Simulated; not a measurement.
# ZrRb2Cl6, a composed functional: a self-consistent calculation at fixed positions

Program: an electronic-structure code (development build), plane waves with its own PAW datasets. The cell is strained, with displaced atoms. It was generated, and needn't be a real material.

## Input

Lengths are in Å, energies in eV and positions fractional. Keys for the starting density, mixing and convergence are left out.

```yaml
crystal:
  lattice:
    - [-0.077695, 5.237131, 5.200633]
    - [5.010095, 0.037289, 5.085649]
    - [5.054332, 5.166384, -0.006949]
  atoms:
    - { symbol: Zr, position: [0.996536, 0.979121, 0.016599] }
    - { symbol: Rb, position: [0.266811, 0.248723, 0.227948] }
    - { symbol: Rb, position: [0.76373, 0.756471, 0.723829] }
    - { symbol: Cl, position: [0.764521, 0.212142, 0.239486] }
    - { symbol: Cl, position: [0.276116, 0.72735, 0.236708] }
    - { symbol: Cl, position: [0.232853, 0.773382, 0.769109] }
    - { symbol: Cl, position: [0.746159, 0.248723, 0.766956] }
    - { symbol: Cl, position: [0.239422, 0.233179, 0.770055] }
    - { symbol: Cl, position: [0.792787, 0.763055, 0.205705] }
kpoints:
  mp_grid: { grid: [3, 3, 3], shift: [0.0, 0.0, 0.5] }
magnetization:
  spin_polarized: false
scf:
  occupations: { method: fermi_dirac, width: 0.0228 }
  lower_state_search: "off"
hamiltonian:
  pseudopotentials: { kind: paw }
  xc: { exchange: { pbe: 0.66, rpbe: 0.34 }, correlation: lyp }
basis:
  ecutwfc: 420
```

## Result

- Free energy: -17232.4943 eV per cell, -1914.7216 eV per atom (its zero depends on the PAW datasets)
- Energy extrapolated to zero smearing: -17232.4943 eV per cell
- Valence electrons: 72
- k-points at the start of the run: 14
- Spin: not polarised

Electrons near each atom are the smooth valence density's integral over a sphere (radii in Å: Zr 1.40, Rb 1.40, Cl 1.28). The spheres may overlap, only waves up to 11 Å⁻¹ are summed, and the values aren't ionic charges.

| Atom | Electrons |
|---|---|
| Zr 1 | 10.32 |
| Rb 2 | 7.43 |
| Rb 3 | 7.42 |
| Cl 4 | 6.32 |
| Cl 5 | 6.22 |
| Cl 6 | 6.32 |
| Cl 7 | 6.23 |
| Cl 8 | 6.24 |
| Cl 9 | 6.40 |

Long-wave Fourier components of the smooth valence density, as the integral over the cell of the density times exp(-iG·r), in electrons:

| h k l | d, Å | Re | Im |
|---|---|---|---|
| 1 0 0 | 6.028 | 11.4 | -0.02 |
| 0 0 1 | 5.920 | 13.8 | -0.73 |
| 1 1 1 | 5.907 | 13.1 | 0.40 |
| 0 1 0 | 5.851 | 12.2 | 1.16 |
| 1 0 1 | 5.182 | 6.99 | -1.04 |
| 1 1 0 | 5.145 | 7.46 | 4.47 |
| 0 1 1 | 5.070 | 7.39 | -0.05 |
| 2 1 1 | 3.690 | 8.72 | 1.95 |
| 1 0 -1 | 3.655 | 8.85 | -0.99 |
| 1 -1 0 | 3.635 | 8.80 | -0.98 |
| 0 1 -1 | 3.614 | 8.39 | 0.37 |
| 1 1 2 | 3.613 | 8.55 | 2.25 |
| 1 2 1 | 3.569 | 8.86 | 1.52 |
| 2 0 1 | 3.147 | 8.95 | -0.60 |

This state isn't known to be the ground state.
